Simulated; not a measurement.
# SnCoS4Cu2, r2SCAN +U: a self-consistent calculation at fixed positions

Program: an electronic-structure code (development build), plane waves with its own PAW datasets. The cell is strained, with displaced atoms. It was generated, and needn't be a real material.

## Input

Lengths are in Å, energies in eV and positions fractional. Keys for the starting density, mixing and convergence are left out.

```yaml
crystal:
  lattice:
    - [-0.046427, 5.309502, 0.037425]
    - [5.19737, -0.046427, 0.024871]
    - [2.550605, 2.594121, -5.30376]
  atoms:
    - { symbol: Sn, position: [0.461797, 0.493394, 0.059609] }
    - { symbol: Co, position: [0.023282, 0.05162, 0.978069] }
    - { symbol: S, position: [0.369635, 0.385067, 0.718211] }
    - { symbol: S, position: [0.630104, 0.102991, 0.223704] }
    - { symbol: S, position: [0.891683, 0.88559, 0.760137] }
    - { symbol: S, position: [0.139034, 0.676076, 0.198477] }
    - { symbol: Cu, position: [0.751502, 0.270004, 0.467834] }
    - { symbol: Cu, position: [0.248089, 0.770154, 0.470267] }
kpoints:
  mp_grid: { grid: [4, 4, 4], shift: [0.0, 0.5, 0.5] }
magnetization:
  spin_polarized: true
scf:
  occupations: { method: fermi_dirac }
hamiltonian:
  pseudopotentials: { kind: paw }
  xc: r2scan
  hubbard:
    projectors: all-electron-ortho-atomic
    sites: [{ species: Cu, l: d, u_eff: 3.73 }]
basis:
  ecutwfc: 500
```

## Result

- Free energy: -28056.3937 eV per cell, -3507.0492 eV per atom (its zero depends on the PAW datasets)
- Energy extrapolated to zero smearing: -28056.3829 eV per cell
- Valence electrons: 93
- k-points at the start of the run: 32
- Spin: collinear
- Total spin moment of the cell: about 3.0 μB

Electrons near each atom are the smooth valence density's integral over a sphere (radii in Å: Sn 1.40, Co 1.39, S 1.32, Cu 1.40). The spheres may overlap, only waves up to 11 Å⁻¹ are summed, and the values aren't ionic charges. The spin moments are the program's own, from other spheres that don't overlap.

| Atom | Electrons | Spin moment, μB |
|---|---|---|
| Sn 1 | 12.67 | 0.01 |
| Co 2 | 17.09 | 2.07 |
| S 3 | 5.55 | 0.10 |
| S 4 | 5.69 | 0.06 |
| S 5 | 5.46 | 0.10 |
| S 6 | 5.89 | 0.05 |
| Cu 7 | 18.60 | 0.05 |
| Cu 8 | 18.92 | 0.06 |

Long-wave Fourier components of the smooth valence density, as the integral over the cell of the density times exp(-iG·r), in electrons:

| h k l | d, Å | Re | Im |
|---|---|---|---|
| 0 0 1 | 5.334 | -6.77 | -8.35 |
| 1 0 0 | 4.780 | 4.75 | -5.30 |
| 1 0 1 | 4.726 | 5.57 | 2.29 |
| 0 1 0 | 4.690 | 4.81 | -3.89 |
| 0 1 1 | 4.654 | 5.93 | 0.80 |
| 1 -1 0 | 3.747 | -8.71 | 0.25 |
| 1 1 1 | 3.681 | -9.33 | -6.70 |
| 1 -1 -1 | 3.071 | 47.7 | -7.89 |
| 1 -1 1 | 3.062 | 46.1 | 22.3 |
| 1 1 0 | 3.054 | 49.7 | 3.51 |
| 1 1 2 | 3.006 | 49.7 | -8.39 |
| 1 0 -1 | 2.974 | 5.45 | -8.36 |
| 0 1 -1 | 2.948 | 3.87 | -7.07 |
| 1 0 2 | 2.935 | 3.72 | 5.91 |

This state isn't known to be the ground state.
